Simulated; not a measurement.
# La2O2CaP2, a composed functional: a self-consistent calculation at fixed positions

Program: an electronic-structure code (development build), plane waves with its own PAW datasets. The cell is a known structure type with other elements put in, then strained and with its atoms displaced. It was generated, and needn't be a real material.

## Input

Lengths are in Å, energies in eV and positions fractional. Keys for the starting density, mixing and convergence are left out.

```yaml
crystal:
  lattice:
    - [2.869713, 5.042666, -0.034072]
    - [-2.88917, 5.053899, -0.009332]
    - [-0.036631, -0.037105, 8.575713]
  atoms:
    - { symbol: La, position: [0.666168, 0.669925, 0.697433] }
    - { symbol: La, position: [0.342573, 0.331307, 0.296362] }
    - { symbol: O, position: [0.665501, 0.671164, 0.444801] }
    - { symbol: O, position: [0.333709, 0.325794, 0.5522] }
    - { symbol: Ca, position: [0.019165, 0.98275, 0.99548] }
    - { symbol: P, position: [0.675336, 0.677998, 0.250303] }
    - { symbol: P, position: [0.353902, 0.316064, 0.751671] }
kpoints:
  mp_grid: { grid: [4, 4, 2], shift: [0.5, 0.0, 0.0] }
magnetization:
  spin_polarized: false
scf:
  occupations: { method: fermi_dirac }
  lower_state_search: "off"
hamiltonian:
  pseudopotentials: { kind: paw }
  xc: { exchange: r2scan, correlation: pbe }
total_charge: 1
basis:
  ecutwfc: 500
```

## Result

- Free energy: -17012.8043 eV per cell, -2430.4006 eV per atom (its zero depends on the PAW datasets)
- Energy extrapolated to zero smearing: -17012.7524 eV per cell
- Valence electrons: 53
- k-points at the start of the run: 16
- Spin: not polarised

Electrons near each atom are the smooth valence density's integral over a sphere (radii in Å: La 1.40, O 0.95, Ca 1.40, P 1.39). The spheres may overlap, only waves up to 11 Å⁻¹ are summed, and the values aren't ionic charges.

| Atom | Electrons |
|---|---|
| La 1 | 8.08 |
| La 2 | 8.06 |
| O 3 | 5.82 |
| O 4 | 5.77 |
| Ca 5 | 8.14 |
| P 6 | 4.91 |
| P 7 | 4.77 |

Long-wave Fourier components of the smooth valence density, as its integral over the cell times exp(-iG·r), in electrons:

| h k l | d, Å | Re | Im |
|---|---|---|---|
| 0 0 1 | 8.575 | -7.71 | 0.03 |
| 1 1 0 | 5.048 | -9.22 | 0.35 |
| 0 1 0 | 5.011 | -7.59 | 0.72 |
| 1 0 0 | 4.994 | -9.38 | -0.36 |
| 1 1 -1 | 4.367 | 11.9 | -0.19 |
| 1 0 -1 | 4.338 | 15.8 | -1.13 |
| 1 1 1 | 4.334 | 16.4 | 0.44 |
| 0 1 1 | 4.332 | 11.8 | 1.05 |
| 0 1 -1 | 4.320 | 15.1 | 0.14 |
| 1 0 1 | 4.293 | 12.1 | -1.00 |
| 0 0 2 | 4.288 | -1.17 | 0.23 |
| 1 1 -2 | 3.282 | 7.75 | -1.09 |
| 1 0 -2 | 3.272 | 8.41 | -1.25 |
| 0 1 2 | 3.263 | 7.30 | 1.02 |

This state isn't known to be the ground state.
